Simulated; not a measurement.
# Sn4Cr4Sm3, a composed functional: a self-consistent calculation at fixed positions

Program: an electronic-structure code (development build), plane waves with its own PAW datasets. The cell is a known structure type with other elements put in, at an estimated volume. It was generated, and needn't be a real material.

## Input

Lengths are in Å, energies in eV and positions fractional. Keys for the starting density, mixing and convergence are left out.

```yaml
crystal:
  lattice:
    - [0.0, 0.0, 4.407878]
    - [0.0, -6.843344, 0.0]
    - [7.2596, 3.421672, -2.203939]
  atoms:
    - { symbol: Sn, position: [0.5, 0.799, 0.0] }
    - { symbol: Sn, position: [0.5, 0.201, 0.0] }
    - { symbol: Cr, position: [0.327, 0.141, 0.654] }
    - { symbol: Cr, position: [0.673, 0.859, 0.346] }
    - { symbol: Cr, position: [0.327, 0.513, 0.654] }
    - { symbol: Cr, position: [0.673, 0.487, 0.346] }
    - { symbol: Sm, position: [0.0, 0.5, 0.0] }
    - { symbol: Sm, position: [0.129, 0.129, 0.258] }
    - { symbol: Sm, position: [0.871, 0.871, 0.742] }
    - { symbol: Sn, position: [0.215, 0.715, 0.43] }
    - { symbol: Sn, position: [0.785, 0.285, 0.57] }
kpoints:
  mp_grid: { grid: [4, 3, 3], shift: [0.0, 0.0, 0.0] }
magnetization:
  spin_polarized: false
scf:
  occupations: { method: fermi_dirac }
  lower_state_search: "off"
hamiltonian:
  pseudopotentials: { kind: paw }
  xc:
    exchange: { pbe: { weight: 1.0, kappa: 0.713, mu: 0.1974 } }
    correlation: lyp
basis:
  ecutwfc: 420
```

## Result

- Free energy: -62096.0838 eV per cell, -5645.0985 eV per atom (its zero depends on the PAW datasets)
- Energy extrapolated to zero smearing: -62095.0769 eV per cell
- Valence electrons: 160
- k-points at the start of the run: 14
- Spin: not polarised

Electrons near each atom are the smooth valence density's integral over a sphere (radii in Å: Sn 1.40, Cr 1.40, Sm 1.40). The spheres may overlap, only waves up to 11 Å⁻¹ are summed, and the values aren't ionic charges.

| Atom | Electrons |
|---|---|
| Sn 1 | 12.64 |
| Sn 2 | 12.64 |
| Cr 3 | 13.46 |
| Cr 4 | 13.46 |
| Cr 5 | 13.46 |
| Cr 6 | 13.46 |
| Sm 7 | 13.81 |
| Sm 8 | 13.84 |
| Sm 9 | 13.84 |
| Sn 10 | 12.70 |
| Sn 11 | 12.70 |

Long-wave Fourier components of the smooth valence density, as its integral over the cell times exp(-iG·r), in electrons:

| h k l | d, Å | Re | Im |
|---|---|---|---|
| 0 0 1 | 7.260 | -14.3 | 0.00 |
| 0 1 0 | 6.190 | -2.06 | 0.00 |
| 0 1 -1 | 6.190 | -2.06 | 0.00 |
| 1 0 0 | 4.218 | -10.3 | 0.00 |
| 1 0 -1 | 4.218 | -10.3 | 0.00 |
| 0 1 1 | 3.951 | 8.07 | 0.00 |
| 0 1 -2 | 3.951 | 8.07 | 0.00 |
| 1 1 -1 | 3.706 | 2.06 | 0.00 |
| 1 -1 0 | 3.706 | 2.06 | 0.00 |
| 0 0 2 | 3.630 | 5.85 | 0.00 |
| 0 2 -1 | 3.422 | 4.30 | 0.00 |
| 1 1 0 | 3.301 | -8.66 | 0.00 |
| 1 1 -2 | 3.301 | -8.66 | 0.00 |
| 1 -1 1 | 3.301 | -8.66 | 0.00 |

This state isn't known to be the ground state.
